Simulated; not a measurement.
# Se4I4As4, r2SCAN: a self-consistent calculation at fixed positions

Program: an electronic-structure code (development build), plane waves with its own PAW datasets. The cell is disordered. It was generated, and needn't be a real material.

## Input

Lengths are in Å, energies in eV and positions fractional. Keys for the starting density, mixing and convergence are left out.

```yaml
crystal:
  lattice:
    - [7.428921, 0.192811, 0.911465]
    - [-0.633428, 7.303736, 0.273932]
    - [-0.395008, 0.056926, 7.539859]
  atoms:
    - { symbol: Se, position: [0.11234, 0.55598, 0.869311] }
    - { symbol: Se, position: [0.839575, 0.327177, 0.180621] }
    - { symbol: Se, position: [0.89632, 0.307634, 0.614277] }
    - { symbol: Se, position: [0.062212, 0.920796, 0.610771] }
    - { symbol: I, position: [0.255128, 0.240506, 0.336711] }
    - { symbol: I, position: [0.11071, 0.665549, 0.287618] }
    - { symbol: I, position: [0.66441, 0.894546, 0.807323] }
    - { symbol: I, position: [0.247634, 0.996563, 0.969111] }
    - { symbol: As, position: [0.437852, 0.339347, 0.707953] }
    - { symbol: As, position: [0.682256, 0.629758, 0.46174] }
    - { symbol: As, position: [0.505774, 0.561744, 0.096842] }
    - { symbol: As, position: [0.582088, 0.971394, 0.234105] }
kpoints:
  mp_grid: { grid: [3, 3, 3], shift: [0.5, 0.0, 0.5] }
magnetization:
  spin_polarized: false
scf:
  occupations: { method: cold, width: 0.0485 }
  lower_state_search: "off"
hamiltonian:
  pseudopotentials: { kind: paw }
  xc: r2scan
basis:
  ecutwfc: 500
```

## Result

- Free energy: -71472.1021 eV per cell, -5956.0085 eV per atom (its zero depends on the PAW datasets)
- Energy extrapolated to zero smearing: -71472.1003 eV per cell
- Valence electrons: 192
- k-points at the start of the run: 14
- Spin: not polarised

Electrons near each atom are the smooth valence density's integral over a sphere (radii in Å: Se 1.40, I 1.40, As 1.40). The spheres may overlap, only waves up to 11 Å⁻¹ are summed, and the values aren't ionic charges.

| Atom | Electrons |
|---|---|
| Se 1 | 14.55 |
| Se 2 | 14.57 |
| Se 3 | 14.56 |
| Se 4 | 14.56 |
| I 5 | 14.90 |
| I 6 | 14.96 |
| I 7 | 14.93 |
| I 8 | 14.95 |
| As 9 | 13.38 |
| As 10 | 13.46 |
| As 11 | 13.42 |
| As 12 | 13.43 |

Long-wave Fourier components of the smooth valence density, as its integral over the cell times exp(-iG·r), in electrons:

| h k l | d, Å | Re | Im |
|---|---|---|---|
| 0 0 1 | 7.521 | -1.55 | -5.57 |
| 1 0 0 | 7.456 | 4.21 | -6.45 |
| 0 1 0 | 7.314 | -8.48 | -1.07 |
| 1 0 1 | 5.499 | -16.2 | -4.79 |
| 0 1 1 | 5.389 | 2.65 | 18.4 |
| 1 -1 0 | 5.383 | -2.76 | -2.63 |
| 1 0 -1 | 5.112 | -15.5 | -20.4 |
| 0 1 -1 | 5.109 | 4.36 | -1.41 |
| 1 1 0 | 5.074 | -9.25 | -7.48 |
| 1 -1 1 | 4.405 | -19.9 | 21.9 |
| 1 1 1 | 4.386 | -14.2 | 7.52 |
| 1 -1 -1 | 4.350 | -20.9 | -3.30 |
| 1 1 -1 | 4.047 | 13.4 | -4.22 |
| 0 0 2 | 3.761 | -25.7 | -6.20 |

This state isn't known to be the ground state.
